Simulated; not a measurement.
# EuRhSi6, r2SCAN: a self-consistent calculation at fixed positions

Program: an electronic-structure code (development build), plane waves with its own PAW datasets. The cell is a known structure type with other elements put in, then strained and with its atoms displaced. It was generated, and needn't be a real material.

## Input

Lengths are in Å, energies in eV and positions fractional. Keys for the starting density, mixing and convergence are left out.

```yaml
crystal:
  lattice:
    - [4.259918, 0.008921, 0.002956]
    - [0.008921, 4.151448, 0.030184]
    - [0.005868, 0.059913, 8.347173]
  atoms:
    - { symbol: Eu, position: [0.019598, 0.102763, 0.517064] }
    - { symbol: Rh, position: [0.942281, 0.952898, 0.988865] }
    - { symbol: Si, position: [0.997482, 0.496418, 0.144781] }
    - { symbol: Si, position: [0.523968, 0.002623, 0.167948] }
    - { symbol: Si, position: [0.042696, 0.53459, 0.825507] }
    - { symbol: Si, position: [0.477314, 0.926449, 0.83443] }
    - { symbol: Si, position: [0.617663, 0.579445, 0.353936] }
    - { symbol: Si, position: [0.573524, 0.543698, 0.663068] }
kpoints:
  mp_grid: { grid: [4, 4, 2], shift: [0.0, 0.5, 0.5] }
magnetization:
  spin_polarized: false
scf:
  occupations: { method: fermi_dirac }
  lower_state_search: standard
hamiltonian:
  pseudopotentials: { kind: paw }
  xc: r2scan
basis:
  ecutwfc: 500
```

## Result

- Free energy: -19022.2944 eV per cell, -2377.7868 eV per atom (its zero depends on the PAW datasets)
- Energy extrapolated to zero smearing: -19022.1825 eV per cell
- Valence electrons: 58
- k-points at the start of the run: 16
- Spin: not polarised

Electrons near each atom are the smooth valence density's integral over a sphere (radii in Å: Eu 1.40, Rh 1.40, Si 1.40). The spheres may overlap, only waves up to 11 Å⁻¹ are summed, and the values aren't ionic charges.

| Atom | Electrons |
|---|---|
| Eu 1 | 14.74 |
| Rh 2 | 16.81 |
| Si 3 | 3.41 |
| Si 4 | 3.33 |
| Si 5 | 3.60 |
| Si 6 | 3.61 |
| Si 7 | 3.41 |
| Si 8 | 3.59 |

Long-wave Fourier components of the smooth valence density, as its integral over the cell times exp(-iG·r), in electrons:

| h k l | d, Å | Re | Im |
|---|---|---|---|
| 0 0 1 | 8.347 | 3.68 | 3.31 |
| 1 0 0 | 4.260 | 21.2 | 5.24 |
| 0 0 2 | 4.173 | 19.7 | -0.88 |
| 0 1 0 | 4.151 | 18.3 | -0.60 |
| 1 0 1 | 3.796 | 3.23 | 6.32 |
| 1 0 -1 | 3.792 | 1.19 | 2.71 |
| 0 1 1 | 3.738 | 4.28 | 11.6 |
| 0 1 -1 | 3.696 | 4.85 | 8.91 |
| 1 0 2 | 2.983 | 19.4 | 1.68 |
| 1 1 0 | 2.979 | 12.5 | -1.72 |
| 1 0 -2 | 2.979 | 20.6 | 3.18 |
| 1 -1 0 | 2.967 | 16.9 | 5.54 |
| 0 1 2 | 2.965 | 15.5 | -3.26 |
| 0 1 -2 | 2.922 | 20.3 | -2.96 |

This state isn't known to be the ground state.
